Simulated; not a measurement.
# MnW, PBE: a self-consistent calculation at fixed positions

Program: an electronic-structure code (development build), plane waves with its own PAW datasets. The cell is a known structure type with other elements put in, then strained and with its atoms displaced. It was generated, and needn't be a real material.

## Input

Lengths are in Å, energies in eV and positions fractional. Keys for the starting density, mixing and convergence are left out.

```yaml
crystal:
  lattice:
    - [-0.000738, 2.482276, 2.482654]
    - [2.482403, -0.00089, 2.482807]
    - [2.482331, 2.482357, -0.000819]
  atoms:
    - { symbol: Mn, position: [0.991573, 0.961834, 0.019887] }
    - { symbol: W, position: [0.476517, 0.473959, 0.522778] }
kpoints:
  mp_grid: { grid: [6, 6, 6], shift: [0.0, 0.0, 0.0] }
magnetization:
  spin_polarized: false
scf:
  occupations: { method: fermi_dirac }
  lower_state_search: "off"
hamiltonian:
  pseudopotentials: { kind: paw }
  xc: pbe
basis:
  ecutwfc: 420
```

## Result

- Free energy: -14281.6782 eV per cell, -7140.8391 eV per atom (its zero depends on the PAW datasets)
- Energy extrapolated to zero smearing: -14281.6350 eV per cell
- Valence electrons: 29
- k-points at the start of the run: 112
- Spin: not polarised

Electrons near each atom are the smooth valence density's integral over a sphere (radii in Å: Mn 1.40, W 1.40). The spheres may overlap, only waves up to 11 Å⁻¹ are summed, and the values aren't ionic charges.

| Atom | Electrons |
|---|---|
| Mn 1 | 15.21 |
| W 2 | 12.51 |

Long-wave Fourier components of the smooth valence density, as its integral over the cell times exp(-iG·r), in electrons:

| h k l | d, Å | Re | Im |
|---|---|---|---|
| 0 1 0 | 2.867 | 3.03 | 1.30 |
| 0 0 1 | 2.867 | 3.23 | -0.27 |
| 1 0 0 | 2.867 | 3.30 | -0.50 |
| 1 1 1 | 2.866 | 3.19 | 0.54 |
| 1 1 0 | 2.483 | 14.1 | 4.36 |
| 1 0 1 | 2.483 | 14.7 | -0.64 |
| 0 1 1 | 2.483 | 14.7 | 1.17 |
| 0 1 -1 | 1.756 | 8.79 | 3.18 |
| 1 0 -1 | 1.756 | 9.12 | 1.97 |
| 1 -1 0 | 1.756 | 9.23 | -1.25 |
| 1 2 1 | 1.756 | 8.65 | 3.50 |
| 2 1 1 | 1.755 | 9.04 | 2.31 |
| 1 1 2 | 1.755 | 9.33 | 0.35 |
| 1 1 -1 | 1.498 | 3.05 | 1.28 |

This state isn't known to be the ground state.
